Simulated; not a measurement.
# Li4K3Se4, a composed functional: a self-consistent calculation at fixed positions

Program: an electronic-structure code (development build), plane waves with its own PAW datasets. The cell is a crystal's, with a point defect. It was generated, and needn't be a real material.

## Input

Lengths are in Å, energies in eV and positions fractional. Keys for the starting density, mixing and convergence are left out.

```yaml
crystal:
  lattice:
    - [9.516202, -0.075004, 0.031383]
    - [-0.037502, 4.476881, 0.088197]
    - [0.025154, 0.141385, 7.278963]
  atoms:
    - { symbol: Li, position: [0.375536, 0.273383, 0.993833] }
    - { symbol: Li, position: [0.877822, 0.250326, 0.007894] }
    - { symbol: Li, position: [0.124779, 0.72585, 0.995614] }
    - { symbol: Li, position: [0.626972, 0.752149, 0.991476] }
    - { symbol: K, position: [0.128418, 0.262841, 0.642088] }
    - { symbol: K, position: [0.620837, 0.253418, 0.660835] }
    - { symbol: K, position: [0.870237, 0.739506, 0.359929] }
    - { symbol: Se, position: [0.133255, 0.239224, 0.209118] }
    - { symbol: Se, position: [0.639287, 0.246702, 0.209767] }
    - { symbol: Se, position: [0.375469, 0.76731, 0.808803] }
    - { symbol: Se, position: [0.881356, 0.741899, 0.78971] }
kpoints:
  mp_grid: { grid: [2, 4, 3], shift: [0.5, 0.0, 0.5] }
magnetization:
  spin_polarized: false
scf:
  occupations: { method: fermi_dirac }
  lower_state_search: "off"
hamiltonian:
  pseudopotentials: { kind: paw }
  xc: { exchange: b88, correlation: lyp }
total_charge: -2
basis:
  ecutwfc: 420
```

## Result

- Free energy: -27374.2380 eV per cell, -2488.5671 eV per atom (its zero depends on the PAW datasets)
- Energy extrapolated to zero smearing: -27374.1848 eV per cell
- Valence electrons: 105
- k-points at the start of the run: 12
- Spin: not polarised

Electrons near each atom are the smooth valence density's integral over a sphere (radii in Å: Li 1.40, K 1.40, Se 1.40). The spheres may overlap, only waves up to 11 Å⁻¹ are summed, and the values aren't ionic charges.

| Atom | Electrons |
|---|---|
| Li 1 | 2.65 |
| Li 2 | 2.64 |
| Li 3 | 2.64 |
| Li 4 | 2.61 |
| K 5 | 7.88 |
| K 6 | 7.88 |
| K 7 | 7.90 |
| Se 8 | 15.09 |
| Se 9 | 15.08 |
| Se 10 | 15.12 |
| Se 11 | 15.11 |

Long-wave Fourier components of the smooth valence density, as its integral over the cell times exp(-iG·r), in electrons:

| h k l | d, Å | Re | Im |
|---|---|---|---|
| 1 0 0 | 9.515 | 6.28 | 5.71 |
| 0 0 1 | 7.275 | 13.1 | 6.30 |
| 1 0 1 | 5.799 | -0.02 | -8.31 |
| 1 0 -1 | 5.759 | -8.86 | 0.31 |
| 2 0 0 | 4.758 | -3.01 | -6.54 |
| 0 1 0 | 4.474 | 0.22 | -6.65 |
| 1 -1 0 | 4.075 | 2.44 | -5.88 |
| 1 1 0 | 4.023 | -5.68 | 2.95 |
| 2 0 1 | 3.995 | -34.4 | 9.52 |
| 2 0 -1 | 3.969 | 33.6 | -0.37 |
| 0 1 1 | 3.879 | -33.6 | 3.81 |
| 0 1 -1 | 3.746 | 34.3 | 4.97 |
| 0 0 2 | 3.637 | -38.3 | -2.75 |
| 1 -1 -1 | 3.605 | -3.24 | 7.71 |

This state isn't known to be the ground state.
